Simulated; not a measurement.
# Se6Yb2Cs2Zn2, r2SCAN: a self-consistent calculation at fixed positions

Program: an electronic-structure code (development build), plane waves with its own PAW datasets. The cell is a crystal's, with a point defect. It was generated, and needn't be a real material.

## Input

Lengths are in Å, energies in eV and positions fractional. Keys for the starting density, mixing and convergence are left out.

```yaml
crystal:
  lattice:
    - [4.109384, 0.02938, -0.00761]
    - [1.998253, -7.893092, 0.0388]
    - [0.020072, 0.058496, -10.876057]
  atoms:
    - { symbol: Se, position: [0.981897, 0.015185, 0.007732] }
    - { symbol: Yb, position: [0.005265, 0.991334, 0.50135] }
    - { symbol: Cs, position: [0.732217, 0.507104, 0.736785] }
    - { symbol: Cs, position: [0.273464, 0.481866, 0.256226] }
    - { symbol: Se, position: [0.338407, 0.230199, 0.935279] }
    - { symbol: Se, position: [0.572126, 0.781499, 0.442367] }
    - { symbol: Se, position: [0.605441, 0.77702, 0.060121] }
    - { symbol: Yb, position: [0.379497, 0.241509, 0.562952] }
    - { symbol: Se, position: [0.119956, 0.865283, 0.75305] }
    - { symbol: Se, position: [0.984174, 0.087024, 0.244509] }
    - { symbol: Zn, position: [0.505377, 0.068721, 0.751359] }
    - { symbol: Zn, position: [0.577432, 0.916747, 0.253441] }
kpoints:
  mp_grid: { grid: [5, 3, 2], shift: [0.0, 0.0, 0.0] }
magnetization:
  spin_polarized: false
scf:
  occupations: { method: fermi_dirac, width: 0.0108 }
  lower_state_search: standard
hamiltonian:
  pseudopotentials: { kind: paw }
  xc: r2scan
total_charge: 1
basis:
  ecutwfc: 500
```

## Result

- Free energy: -78517.3247 eV per cell, -6543.1104 eV per atom (its zero depends on the PAW datasets)
- Energy extrapolated to zero smearing: -78517.3235 eV per cell
- Valence electrons: 185
- k-points at the start of the run: 16
- Spin: not polarised

Electrons near each atom are the smooth valence density's integral over a sphere (radii in Å: Se 1.40, Yb 1.40, Cs 1.40, Zn 1.40). The spheres may overlap, only waves up to 11 Å⁻¹ are summed, and the values aren't ionic charges.

| Atom | Electrons |
|---|---|
| Se 1 | 14.61 |
| Yb 2 | 22.18 |
| Cs 3 | 6.67 |
| Cs 4 | 6.66 |
| Se 5 | 14.91 |
| Se 6 | 15.19 |
| Se 7 | 14.89 |
| Yb 8 | 22.21 |
| Se 9 | 14.97 |
| Se 10 | 15.10 |
| Zn 11 | 11.37 |
| Zn 12 | 11.49 |

Long-wave Fourier components of the smooth valence density, as its integral over the cell times exp(-iG·r), in electrons:

| h k l | d, Å | Re | Im |
|---|---|---|---|
| 0 0 1 | 10.876 | -15.1 | 3.25 |
| 0 1 0 | 7.907 | 73.8 | -3.87 |
| 0 1 -1 | 6.428 | -20.6 | 7.28 |
| 0 1 1 | 6.363 | 8.86 | 0.29 |
| 0 0 2 | 5.438 | 18.4 | -6.94 |
| 0 1 -2 | 4.503 | 15.8 | -6.56 |
| 0 1 2 | 4.458 | 5.31 | -7.65 |
| 1 0 0 | 3.991 | -7.89 | -12.0 |
| 1 1 0 | 3.963 | -4.43 | -0.19 |
| 0 2 0 | 3.953 | 0.25 | 6.51 |
| 1 0 1 | 3.754 | 21.2 | 0.65 |
| 1 0 -1 | 3.739 | -16.9 | 10.3 |
| 0 2 -1 | 3.728 | 0.60 | 3.43 |
| 1 1 1 | 3.725 | -21.0 | -7.13 |

This state isn't known to be the ground state.
